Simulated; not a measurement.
# Se2K2Cu2, r2SCAN: a self-consistent calculation at fixed positions

Program: an electronic-structure code (development build), plane waves with its own PAW datasets. The cell is a known structure type with other elements put in, then strained and with its atoms displaced. It was generated, and needn't be a real material.

## Input

Lengths are in Å, energies in eV and positions fractional. Keys for the starting density, mixing and convergence are left out.

```yaml
crystal:
  lattice:
    - [4.420293, 0.000803, -0.0017]
    - [0.000803, 4.431861, -0.004233]
    - [-0.002828, -0.007041, 7.3707]
  atoms:
    - { symbol: Se, position: [0.209351, 0.213873, 0.71151] }
    - { symbol: Se, position: [0.747431, 0.754911, 0.226287] }
    - { symbol: K, position: [0.24979, 0.235213, 0.139779] }
    - { symbol: K, position: [0.694637, 0.818985, 0.811028] }
    - { symbol: Cu, position: [0.766446, 0.335364, 0.482692] }
    - { symbol: Cu, position: [0.24478, 0.810071, 0.518574] }
kpoints:
  mp_grid: { grid: [4, 4, 3], shift: [0.0, 0.5, 0.5] }
magnetization:
  spin_polarized: true
  magnetic_field: -66.78
scf:
  occupations: { method: fermi_dirac, width: 0.1233 }
hamiltonian:
  pseudopotentials: { kind: paw }
  xc: r2scan
basis:
  ecutwfc: 500
```

## Result

- Free energy: -27306.6769 eV per cell, -4551.1128 eV per atom (its zero depends on the PAW datasets)
- Energy extrapolated to zero smearing: -27306.6767 eV per cell
- Valence electrons: 88
- k-points at the start of the run: 24
- Spin: collinear, with every site's spin moment under 0.01 μB

Electrons near each atom are the smooth valence density's integral over a sphere (radii in Å: Se 1.40, K 1.40, Cu 1.40). The spheres may overlap, only waves up to 11 Å⁻¹ are summed, and the values aren't ionic charges.

| Atom | Electrons |
|---|---|
| Se 1 | 15.14 |
| Se 2 | 15.00 |
| K 3 | 7.91 |
| K 4 | 7.93 |
| Cu 5 | 18.15 |
| Cu 6 | 18.29 |

Long-wave Fourier components of the smooth valence density, as the integral over the cell of the density times exp(-iG·r), in electrons:

| h k l | d, Å | Re | Im |
|---|---|---|---|
| 0 0 1 | 7.371 | -29.2 | 1.05 |
| 0 1 0 | 4.432 | 4.43 | 0.97 |
| 1 0 0 | 4.420 | 3.18 | 0.00 |
| 0 1 -1 | 3.801 | -8.31 | -3.97 |
| 0 1 1 | 3.795 | 14.2 | 7.74 |
| 1 0 -1 | 3.792 | -21.4 | 1.83 |
| 1 0 1 | 3.790 | 14.1 | 4.29 |
| 0 0 2 | 3.685 | 2.59 | -11.4 |
| 1 1 0 | 3.130 | -5.71 | -19.1 |
| 1 -1 0 | 3.129 | 4.27 | -8.17 |
| 1 1 -1 | 2.883 | -32.9 | 13.5 |
| 1 -1 1 | 2.881 | 26.2 | 11.9 |
| 1 -1 -1 | 2.880 | 32.7 | 13.5 |
| 1 1 1 | 2.879 | -25.2 | 15.3 |

This state isn't known to be the ground state.
